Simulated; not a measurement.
# Cl6Bi2Zr, PBE: a self-consistent calculation at fixed positions

Program: an electronic-structure code (development build), plane waves with its own PAW datasets. The cell is a known structure type with other elements put in, at an estimated volume. It was generated, and needn't be a real material.

## Input

Lengths are in Å, energies in eV and positions fractional. Keys for the starting density, mixing and convergence are left out.

```yaml
crystal:
  lattice:
    - [6.890834, 0.0, 0.0]
    - [-3.445417, 5.967641, 0.0]
    - [0.0, 0.0, 5.391854]
  atoms:
    - { symbol: Cl, position: [0.167, 0.833, 0.206] }
    - { symbol: Cl, position: [0.167, 0.334, 0.206] }
    - { symbol: Cl, position: [0.666, 0.833, 0.206] }
    - { symbol: Cl, position: [0.833, 0.167, 0.794] }
    - { symbol: Cl, position: [0.334, 0.167, 0.794] }
    - { symbol: Cl, position: [0.833, 0.666, 0.794] }
    - { symbol: Bi, position: [0.3333, 0.6667, 0.691] }
    - { symbol: Bi, position: [0.6667, 0.3333, 0.309] }
    - { symbol: Zr, position: [0.0, 0.0, 0.0] }
kpoints:
  mp_grid: { grid: [3, 3, 4], shift: [0.0, 0.0, 0.0] }
magnetization:
  spin_polarized: false
scf:
  occupations: { method: fermi_dirac, width: 0.0494 }
  lower_state_search: "off"
hamiltonian:
  pseudopotentials: { kind: paw }
  xc: pbe
basis:
  ecutwfc: 420
```

## Result

- Free energy: -35458.4181 eV per cell, -3939.8242 eV per atom (its zero depends on the PAW datasets)
- Energy extrapolated to zero smearing: -35458.3696 eV per cell
- Valence electrons: 84
- k-points at the start of the run: 14
- Spin: not polarised

Electrons near each atom are the smooth valence density's integral over a sphere (radii in Å: Cl 1.28, Bi 1.40, Zr 1.40). The spheres may overlap, only waves up to 11 Å⁻¹ are summed, and the values aren't ionic charges.

| Atom | Electrons |
|---|---|
| Cl 1 | 6.32 |
| Cl 2 | 6.32 |
| Cl 3 | 6.32 |
| Cl 4 | 6.32 |
| Cl 5 | 6.32 |
| Cl 6 | 6.32 |
| Bi 7 | 12.52 |
| Bi 8 | 12.52 |
| Zr 9 | 10.81 |

Long-wave Fourier components of the smooth valence density, as its integral over the cell times exp(-iG·r), in electrons:

| h k l | d, Å | Re | Im |
|---|---|---|---|
| 1 0 0 | 5.968 | 3.20 | 0.00 |
| 0 1 0 | 5.968 | 3.20 | 0.00 |
| 1 -1 0 | 5.968 | 3.19 | 0.00 |
| 0 0 1 | 5.392 | 9.93 | 0.00 |
| 0 1 1 | 4.001 | 4.38 | 0.00 |
| 0 1 -1 | 4.001 | 20.8 | 0.00 |
| 1 0 1 | 4.001 | 20.8 | 0.00 |
| 1 0 -1 | 4.001 | 4.38 | 0.00 |
| 1 -1 1 | 4.001 | 4.40 | 0.00 |
| 1 -1 -1 | 4.001 | 20.8 | 0.00 |
| 1 1 0 | 3.445 | 16.2 | 0.00 |
| 2 -1 0 | 3.445 | 16.2 | 0.00 |
| 1 -2 0 | 3.445 | 16.2 | 0.00 |
| 2 0 0 | 2.984 | -12.3 | 0.00 |

This state isn't known to be the ground state.
